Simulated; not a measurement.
# C2Al2SeS3O2, r2SCAN: a self-consistent calculation at fixed positions

Program: an electronic-structure code (development build), plane waves with its own PAW datasets. The cell is a crystal's, with a point defect. It was generated, and needn't be a real material.

## Input

Lengths are in Å, energies in eV and positions fractional. Keys for the starting density, mixing and convergence are left out.

```yaml
crystal:
  lattice:
    - [3.470065, 0.015284, -0.008403]
    - [0.015289, 3.46468, 0.023097]
    - [-0.026796, 0.073628, 10.852031]
  atoms:
    - { symbol: C, position: [0.256324, 0.255391, 0.093286] }
    - { symbol: C, position: [0.73848, 0.761277, 0.906961] }
    - { symbol: Al, position: [0.234095, 0.284412, 0.607877] }
    - { symbol: Al, position: [0.739932, 0.76334, 0.3881] }
    - { symbol: Se, position: [0.251239, 0.287921, 0.408674] }
    - { symbol: S, position: [0.750826, 0.746601, 0.589061] }
    - { symbol: S, position: [0.255395, 0.254623, 0.784326] }
    - { symbol: S, position: [0.72663, 0.756533, 0.201219] }
    - { symbol: O, position: [0.752568, 0.276188, 0.001288] }
    - { symbol: O, position: [0.251067, 0.752923, 0.993546] }
kpoints:
  mp_grid: { grid: [5, 5, 2], shift: [0.0, 0.5, 0.0] }
magnetization:
  spin_polarized: false
scf:
  occupations: { method: fermi_dirac }
  lower_state_search: "off"
hamiltonian:
  pseudopotentials: { kind: paw }
  xc: r2scan
basis:
  ecutwfc: 500
```

## Result

- Free energy: -10900.5143 eV per cell, -1090.0514 eV per atom (its zero depends on the PAW datasets)
- Energy extrapolated to zero smearing: -10900.3963 eV per cell
- Valence electrons: 60
- k-points at the start of the run: 26
- Spin: not polarised

Electrons near each atom are the smooth valence density's integral over a sphere (radii in Å: C 1.06, Al 1.40, Se 1.40, S 1.32, O 0.95). The spheres may overlap, only waves up to 11 Å⁻¹ are summed, and the values aren't ionic charges.

| Atom | Electrons |
|---|---|
| C 1 | 2.94 |
| C 2 | 2.95 |
| Al 3 | 3.25 |
| Al 4 | 3.08 |
| Se 5 | 15.62 |
| S 6 | 5.72 |
| S 7 | 5.37 |
| S 8 | 5.30 |
| O 9 | 5.40 |
| O 10 | 5.40 |

Long-wave Fourier components of the smooth valence density, as its integral over the cell times exp(-iG·r), in electrons:

| h k l | d, Å | Re | Im |
|---|---|---|---|
| 0 0 1 | 10.851 | -0.80 | -5.12 |
| 0 0 2 | 5.426 | 13.6 | 8.20 |
| 0 0 3 | 3.617 | 6.77 | -8.75 |
| 1 0 0 | 3.470 | -0.83 | -8.68 |
| 0 1 0 | 3.464 | -3.56 | -8.23 |
| 0 1 1 | 3.313 | -1.81 | 8.41 |
| 1 0 -1 | 3.310 | 3.20 | 6.96 |
| 1 0 1 | 3.300 | -3.74 | 7.81 |
| 0 1 -1 | 3.287 | 5.64 | 5.90 |
| 0 1 2 | 2.938 | 7.53 | -4.93 |
| 1 0 -2 | 2.930 | -9.98 | -3.00 |
| 1 0 2 | 2.917 | 10.6 | -3.13 |
| 0 1 -2 | 2.902 | -10.9 | -0.93 |
| 0 0 4 | 2.713 | -0.73 | 6.85 |

This state isn't known to be the ground state.
